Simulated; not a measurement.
# BiW, PBE: a self-consistent calculation at fixed positions

Program: an electronic-structure code (development build), plane waves with its own PAW datasets. The cell is a known structure type with other elements put in, then strained and with its atoms displaced. It was generated, and needn't be a real material.

## Input

Lengths are in Å, energies in eV and positions fractional. Keys for the starting density, mixing and convergence are left out.

```yaml
crystal:
  lattice:
    - [3.676767, 0.041298, -0.059674]
    - [0.041298, 3.615956, -0.010396]
    - [-0.059674, -0.010396, 3.652182]
  atoms:
    - { symbol: Bi, position: [0.97015, 0.090644, 0.988536] }
    - { symbol: W, position: [0.524585, 0.518987, 0.505121] }
kpoints:
  mp_grid: { grid: [5, 5, 5], shift: [0.5, 0.0, 0.5] }
magnetization:
  spin_polarized: false
scf:
  occupations: { method: fermi_dirac }
  lower_state_search: "off"
hamiltonian:
  pseudopotentials: { kind: paw }
  xc: pbe
basis:
  ecutwfc: 420
```

## Result

- Free energy: -22778.3680 eV per cell, -11389.1840 eV per atom (its zero depends on the PAW datasets)
- Energy extrapolated to zero smearing: -22778.3189 eV per cell
- Valence electrons: 29
- k-points at the start of the run: 63
- Spin: not polarised

Electrons near each atom are the smooth valence density's integral over a sphere (radii in Å: Bi 1.40, W 1.40). The spheres may overlap, only waves up to 11 Å⁻¹ are summed, and the values aren't ionic charges.

| Atom | Electrons |
|---|---|
| Bi 1 | 12.89 |
| W 2 | 12.04 |

Long-wave Fourier components of the smooth valence density, as its integral over the cell times exp(-iG·r), in electrons:

| h k l | d, Å | Re | Im |
|---|---|---|---|
| 1 0 0 | 3.675 | 0.59 | 3.17 |
| 0 0 1 | 3.651 | 0.63 | 0.98 |
| 0 1 0 | 3.615 | -0.80 | -4.06 |
| 1 0 -1 | 2.633 | 12.8 | 0.01 |
| 1 1 0 | 2.607 | 12.0 | -4.12 |
| 0 1 -1 | 2.575 | 11.2 | -4.39 |
| 0 1 1 | 2.562 | 11.6 | -3.97 |
| 1 0 1 | 2.549 | 12.0 | 0.53 |
| 1 -1 0 | 2.549 | 10.5 | 4.16 |
| 1 1 -1 | 2.149 | 0.13 | -1.12 |
| 1 -1 -1 | 2.108 | -0.57 | 3.05 |
| 1 1 1 | 2.095 | 0.47 | -0.17 |
| 1 -1 1 | 2.071 | -0.97 | 3.69 |
| 2 0 0 | 1.837 | 6.56 | 0.33 |

This state isn't known to be the ground state.
